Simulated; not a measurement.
# P2Ni2Sr, PBE: a self-consistent calculation at fixed positions

Program: an electronic-structure code (development build), plane waves with its own PAW datasets. The cell is a known structure type with other elements put in, then strained and with its atoms displaced. It was generated, and needn't be a real material.

## Input

Lengths are in Å, energies in eV and positions fractional. Keys for the starting density, mixing and convergence are left out.

```yaml
crystal:
  lattice:
    - [0.017255, 4.121598, -0.020973]
    - [4.220458, 0.017255, 0.023101]
    - [2.092386, 2.093457, -4.794016]
  atoms:
    - { symbol: P, position: [0.431108, 0.379371, 0.232355] }
    - { symbol: P, position: [0.578691, 0.626985, 0.772252] }
    - { symbol: Ni, position: [0.656484, 0.270581, 0.496784] }
    - { symbol: Ni, position: [0.27457, 0.740734, 0.465963] }
    - { symbol: Sr, position: [0.964961, 0.986571, 0.983632] }
kpoints:
  mp_grid: { grid: [5, 5, 4], shift: [0.5, 0.5, 0.5] }
magnetization:
  spin_polarized: false
scf:
  occupations: { method: fermi_dirac }
  lower_state_search: "off"
hamiltonian:
  pseudopotentials: { kind: paw }
  xc: pbe
basis:
  ecutwfc: 420
```

## Result

- Free energy: -16737.6253 eV per cell, -3347.5251 eV per atom (its zero depends on the PAW datasets)
- Energy extrapolated to zero smearing: -16737.5743 eV per cell
- Valence electrons: 56
- k-points at the start of the run: 50
- Spin: not polarised

Electrons near each atom are the smooth valence density's integral over a sphere (radii in Å: P 1.39, Ni 1.38, Sr 1.40). The spheres may overlap, only waves up to 11 Å⁻¹ are summed, and the values aren't ionic charges.

| Atom | Electrons |
|---|---|
| P 1 | 5.20 |
| P 2 | 4.71 |
| Ni 3 | 17.97 |
| Ni 4 | 17.69 |
| Sr 5 | 8.16 |

Long-wave Fourier components of the smooth valence density, as the integral over the cell of the density times exp(-iG·r), in electrons:

| h k l | d, Å | Re | Im |
|---|---|---|---|
| 0 0 1 | 4.795 | -23.7 | -3.03 |
| 0 1 0 | 3.878 | -0.70 | 0.70 |
| 0 1 1 | 3.847 | 7.37 | 1.74 |
| 1 0 1 | 3.800 | 10.4 | 4.71 |
| 1 0 0 | 3.773 | -9.57 | -0.90 |
| 1 1 1 | 2.961 | -18.0 | -6.31 |
| 1 -1 0 | 2.936 | -15.7 | -5.48 |
| 0 1 -1 | 2.562 | 5.11 | -0.05 |
| 1 0 2 | 2.538 | 1.06 | -0.56 |
| 0 1 2 | 2.535 | -2.25 | -0.43 |
| 1 -1 1 | 2.521 | 24.6 | 9.27 |
| 1 1 0 | 2.520 | 27.6 | 5.35 |
| 1 1 2 | 2.519 | 25.6 | 11.8 |
| 1 0 -1 | 2.514 | 15.4 | 1.50 |

This state isn't known to be the ground state. Spin polarisation was switched off, and a magnetic state may lie much lower.
